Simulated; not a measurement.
# FeSnRu2, PBE: a self-consistent calculation at fixed positions

Program: an electronic-structure code (development build), plane waves with its own PAW datasets. The cell matches entry 1523355 of the Crystallography Open Database, at 0.991 times its volume per atom.

## Input

Lengths are in Å, energies in eV and positions fractional. Keys for the starting density, mixing and convergence are left out.

```yaml
crystal:
  lattice:
    - [0.0, 3.091698, 3.091698]
    - [3.091698, 0.0, 3.091698]
    - [3.091698, 3.091698, 0.0]
  atoms:
    - { symbol: Fe, position: [0.0, 0.0, 0.0] }
    - { symbol: Sn, position: [0.5, 0.5, 0.5] }
    - { symbol: Ru, position: [0.25, 0.25, 0.25] }
    - { symbol: Ru, position: [0.75, 0.75, 0.75] }
kpoints:
  mp_grid: { grid: [5, 5, 5], shift: [0.0, 0.0, 0.0] }
magnetization:
  spin_polarized: false
scf:
  occupations: { method: methfessel_paxton, width: 0.0184 }
  lower_state_search: "off"
hamiltonian:
  pseudopotentials: { kind: paw }
  xc: pbe
basis:
  ecutwfc: 420
```

## Result

- Free energy: -22260.9461 eV per cell, -5565.2365 eV per atom (its zero depends on the PAW datasets)
- Energy extrapolated to zero smearing: -22260.9461 eV per cell
- Valence electrons: 62
- k-points at the start of the run: 10
- Spin: not polarised

Electrons near each atom are the smooth valence density's integral over a sphere (radii in Å: Fe 1.40, Sn 1.40, Ru 1.40). The spheres may overlap, only waves up to 11 Å⁻¹ are summed, and the values aren't ionic charges.

| Atom | Electrons |
|---|---|
| Fe 1 | 15.74 |
| Sn 2 | 12.68 |
| Ru 3 | 15.20 |
| Ru 4 | 15.20 |

Long-wave Fourier components of the smooth valence density, as its integral over the cell times exp(-iG·r), in electrons:

| h k l | d, Å | Re | Im |
|---|---|---|---|
| 0 0 1 | 3.570 | 3.18 | 0.00 |
| 0 1 0 | 3.570 | 3.18 | 0.00 |
| 1 0 0 | 3.570 | 3.18 | 0.00 |
| 1 1 1 | 3.570 | 3.18 | 0.00 |
| 0 1 1 | 3.092 | 0.17 | 0.00 |
| 1 0 1 | 3.092 | 0.17 | 0.00 |
| 1 1 0 | 3.092 | 0.17 | 0.00 |
| 1 2 1 | 2.186 | 28.2 | 0.00 |
| 2 1 1 | 2.186 | 28.2 | 0.00 |
| 0 1 -1 | 2.186 | 28.2 | 0.00 |
| 1 0 -1 | 2.186 | 28.2 | 0.00 |
| 1 1 2 | 2.186 | 28.2 | 0.00 |
| 1 -1 0 | 2.186 | 28.2 | 0.00 |
| 0 1 2 | 1.864 | 3.07 | 0.00 |

This state isn't known to be the ground state.
